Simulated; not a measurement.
# Cu2GeZnS4, PBE with spin-orbit coupling: a self-consistent calculation at fixed positions

Program: an electronic-structure code (development build), plane waves with its own PAW datasets. The cell is a known structure type with other elements put in, then strained and with its atoms displaced. It was generated, and needn't be a real material.

## Input

Lengths are in Å, energies in eV and positions fractional. Keys for the starting density, mixing and convergence are left out.

```yaml
crystal:
  lattice:
    - [-0.037215, 5.43835, 0.009663]
    - [5.513356, -0.037215, 0.043864]
    - [2.694891, 2.691055, -5.150756]
  atoms:
    - { symbol: Cu, position: [0.245245, 0.751158, 0.501005] }
    - { symbol: Cu, position: [0.755001, 0.252013, 0.4918] }
    - { symbol: Ge, position: [0.476209, 0.486404, 0.014064] }
    - { symbol: Zn, position: [0.005781, 0.003702, 0.002327] }
    - { symbol: S, position: [0.388263, 0.387787, 0.755288] }
    - { symbol: S, position: [0.608134, 0.131086, 0.249434] }
    - { symbol: S, position: [0.876357, 0.868491, 0.739116] }
    - { symbol: S, position: [0.127704, 0.604895, 0.266325] }
kpoints:
  mp_grid: { grid: [4, 4, 4], shift: [0.5, 0.5, 0.0] }
magnetization:
  noncollinear: true
  spin_orbit: true
scf:
  occupations: { method: fermi_dirac, width: 0.0272 }
hamiltonian:
  pseudopotentials: { kind: paw_fr }
  xc: pbe
basis:
  ecutwfc: 420
```

## Result

- Free energy: -24476.8877 eV per cell, -3059.6110 eV per atom (its zero depends on the PAW datasets)
- Energy extrapolated to zero smearing: -24476.8877 eV per cell
- Valence electrons: 88
- k-points at the start of the run: 32
- Spin: spinor wavefunctions, with every site's spin moment under 0.01 μB

Electrons near each atom are the smooth valence density's integral over a sphere (radii in Å: Cu 1.40, Ge 1.40, Zn 1.40, S 1.32). The spheres may overlap, only waves up to 11 Å⁻¹ are summed, and the values aren't ionic charges.

| Atom | Electrons |
|---|---|
| Cu 1 | 18.80 |
| Cu 2 | 18.71 |
| Ge 3 | 13.27 |
| Zn 4 | 11.25 |
| S 5 | 5.49 |
| S 6 | 5.45 |
| S 7 | 5.39 |
| S 8 | 5.49 |

Long-wave Fourier components of the smooth valence density, as its integral over the cell times exp(-iG·r), in electrons:

| h k l | d, Å | Re | Im |
|---|---|---|---|
| 0 0 1 | 5.177 | -12.7 | -1.94 |
| 0 1 0 | 4.899 | -2.44 | -1.38 |
| 0 1 1 | 4.833 | -3.32 | -0.85 |
| 1 0 0 | 4.822 | -0.94 | -2.23 |
| 1 0 1 | 4.807 | -2.85 | -1.02 |
| 1 -1 0 | 3.898 | -11.9 | 0.08 |
| 1 1 1 | 3.845 | -12.0 | 1.13 |
| 1 -1 1 | 3.127 | 48.3 | 11.6 |
| 1 1 0 | 3.108 | 47.5 | 12.5 |
| 1 -1 -1 | 3.101 | 47.7 | -9.95 |
| 1 1 2 | 3.066 | 47.3 | -9.90 |
| 0 1 -1 | 2.947 | 0.50 | -2.15 |
| 1 0 -1 | 2.919 | -2.56 | -2.45 |
| 1 0 2 | 2.909 | -0.76 | -0.26 |

This state isn't known to be the ground state.
